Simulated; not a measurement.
# Ag8S4, PBE: a self-consistent calculation at fixed positions

Program: an electronic-structure code (development build), plane waves with its own PAW datasets. The cell is strained, with displaced atoms. It was generated, and needn't be a real material.

## Input

Lengths are in Å, energies in eV and positions fractional. Keys for the starting density, mixing and convergence are left out.

```yaml
crystal:
  lattice:
    - [4.235735, -0.014077, 0.058475]
    - [-0.023057, 6.970749, -0.084461]
    - [-1.195053, -0.090191, 7.826739]
  atoms:
    - { symbol: Ag, position: [0.829306, 0.036192, 0.300282] }
    - { symbol: Ag, position: [0.734887, 0.528835, 0.222933] }
    - { symbol: Ag, position: [0.248341, 0.946963, 0.693567] }
    - { symbol: Ag, position: [0.296188, 0.468893, 0.832534] }
    - { symbol: Ag, position: [0.305644, 0.296207, 0.447369] }
    - { symbol: Ag, position: [0.222116, 0.833618, 0.074889] }
    - { symbol: Ag, position: [0.699471, 0.688271, 0.572091] }
    - { symbol: Ag, position: [0.803956, 0.146324, 0.940433] }
    - { symbol: S, position: [0.375378, 0.233444, 0.170421] }
    - { symbol: S, position: [0.15852, 0.693831, 0.392885] }
    - { symbol: S, position: [0.652389, 0.739418, 0.861102] }
    - { symbol: S, position: [0.894723, 0.273991, 0.643511] }
kpoints:
  mp_grid: { grid: [4, 3, 3], shift: [0.0, 0.0, 0.0] }
magnetization:
  spin_polarized: false
scf:
  occupations: { method: gaussian, width: 0.2413 }
  lower_state_search: "off"
hamiltonian:
  pseudopotentials: { kind: paw }
  xc: pbe
basis:
  ecutwfc: 420
```

## Result

- Free energy: -64332.0272 eV per cell, -5361.0023 eV per atom (its zero depends on the PAW datasets)
- Energy extrapolated to zero smearing: -64332.0238 eV per cell
- Valence electrons: 176
- k-points at the start of the run: 19
- Spin: not polarised

Electrons near each atom are the smooth valence density's integral over a sphere (radii in Å: Ag 1.40, S 1.32). The spheres may overlap, only waves up to 11 Å⁻¹ are summed, and the values aren't ionic charges.

| Atom | Electrons |
|---|---|
| Ag 1 | 17.97 |
| Ag 2 | 18.04 |
| Ag 3 | 17.97 |
| Ag 4 | 18.03 |
| Ag 5 | 18.17 |
| Ag 6 | 17.92 |
| Ag 7 | 18.16 |
| Ag 8 | 17.93 |
| S 9 | 5.39 |
| S 10 | 5.35 |
| S 11 | 5.40 |
| S 12 | 5.29 |

Long-wave Fourier components of the smooth valence density, as its integral over the cell times exp(-iG·r), in electrons:

| h k l | d, Å | Re | Im |
|---|---|---|---|
| 0 0 1 | 7.841 | -1.78 | -1.58 |
| 0 1 0 | 6.969 | 4.58 | 1.93 |
| 0 1 -1 | 5.272 | 12.0 | 0.36 |
| 0 1 1 | 5.148 | 2.57 | -0.08 |
| 1 0 0 | 4.196 | -0.37 | -2.20 |
| 1 0 -1 | 3.931 | -17.1 | 5.69 |
| 0 0 2 | 3.920 | -7.01 | 3.00 |
| 1 -1 0 | 3.611 | 18.6 | 0.72 |
| 1 1 0 | 3.579 | 17.3 | -4.20 |
| 1 0 1 | 3.505 | 26.7 | -7.85 |
| 0 2 0 | 3.485 | 5.15 | -2.85 |
| 0 1 -2 | 3.453 | -28.8 | 4.15 |
| 1 1 -1 | 3.428 | 27.9 | 8.98 |
| 1 -1 -1 | 3.420 | -18.5 | 9.41 |

This state isn't known to be the ground state.
